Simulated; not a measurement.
# Zr2S2Ge2, r2SCAN: a self-consistent calculation at fixed positions

Program: an electronic-structure code (development build), plane waves with its own PAW datasets. The cell is strained, with displaced atoms. It was generated, and needn't be a real material.

## Input

Lengths are in Å, energies in eV and positions fractional. Keys for the starting density, mixing and convergence are left out.

```yaml
crystal:
  lattice:
    - [3.649031, 0.009418, -0.002711]
    - [0.009418, 3.562497, 0.024201]
    - [-0.005996, 0.053522, 7.905366]
  atoms:
    - { symbol: Zr, position: [0.99192, 0.498031, 0.256786] }
    - { symbol: Zr, position: [0.503352, 0.987507, 0.702271] }
    - { symbol: S, position: [0.995251, 0.532276, 0.613457] }
    - { symbol: S, position: [0.473185, 0.963633, 0.38196] }
    - { symbol: Ge, position: [0.959829, 7.2e-05, 0.00632] }
    - { symbol: Ge, position: [0.457055, 0.52737, 0.006307] }
kpoints:
  mp_grid: { grid: [5, 5, 3], shift: [0.5, 0.0, 0.0] }
magnetization:
  spin_polarized: false
scf:
  occupations: { method: fermi_dirac }
  lower_state_search: "off"
hamiltonian:
  pseudopotentials: { kind: paw }
  xc: r2scan
basis:
  ecutwfc: 500
```

## Result

- Free energy: -18814.4412 eV per cell, -3135.7402 eV per atom (its zero depends on the PAW datasets)
- Energy extrapolated to zero smearing: -18814.4312 eV per cell
- Valence electrons: 64
- k-points at the start of the run: 38
- Spin: not polarised

Electrons near each atom are the smooth valence density's integral over a sphere (radii in Å: Zr 1.40, S 1.32, Ge 1.40). The spheres may overlap, only waves up to 11 Å⁻¹ are summed, and the values aren't ionic charges.

| Atom | Electrons |
|---|---|
| Zr 1 | 10.15 |
| Zr 2 | 10.04 |
| S 3 | 5.56 |
| S 4 | 5.54 |
| Ge 5 | 13.41 |
| Ge 6 | 13.39 |

Long-wave Fourier components of the smooth valence density, as its integral over the cell times exp(-iG·r), in electrons:

| h k l | d, Å | Re | Im |
|---|---|---|---|
| 0 0 1 | 7.905 | 14.7 | -1.63 |
| 0 0 2 | 3.952 | 8.98 | -5.42 |
| 1 0 0 | 3.649 | 0.15 | -0.14 |
| 0 1 0 | 3.562 | 0.08 | 3.77 |
| 1 0 -1 | 3.315 | 1.88 | 8.84 |
| 1 0 1 | 3.311 | 1.40 | -8.65 |
| 0 1 1 | 3.264 | -1.87 | 9.26 |
| 0 1 -1 | 3.231 | -0.97 | -7.99 |
| 1 0 -2 | 2.683 | -1.16 | 0.48 |
| 1 0 2 | 2.679 | -0.28 | -1.52 |
| 0 1 2 | 2.664 | 1.23 | 2.24 |
| 0 0 3 | 2.635 | 24.4 | -0.25 |
| 0 1 -2 | 2.628 | 0.60 | 0.54 |
| 1 1 0 | 2.556 | 4.07 | 2.08 |

This state isn't known to be the ground state.
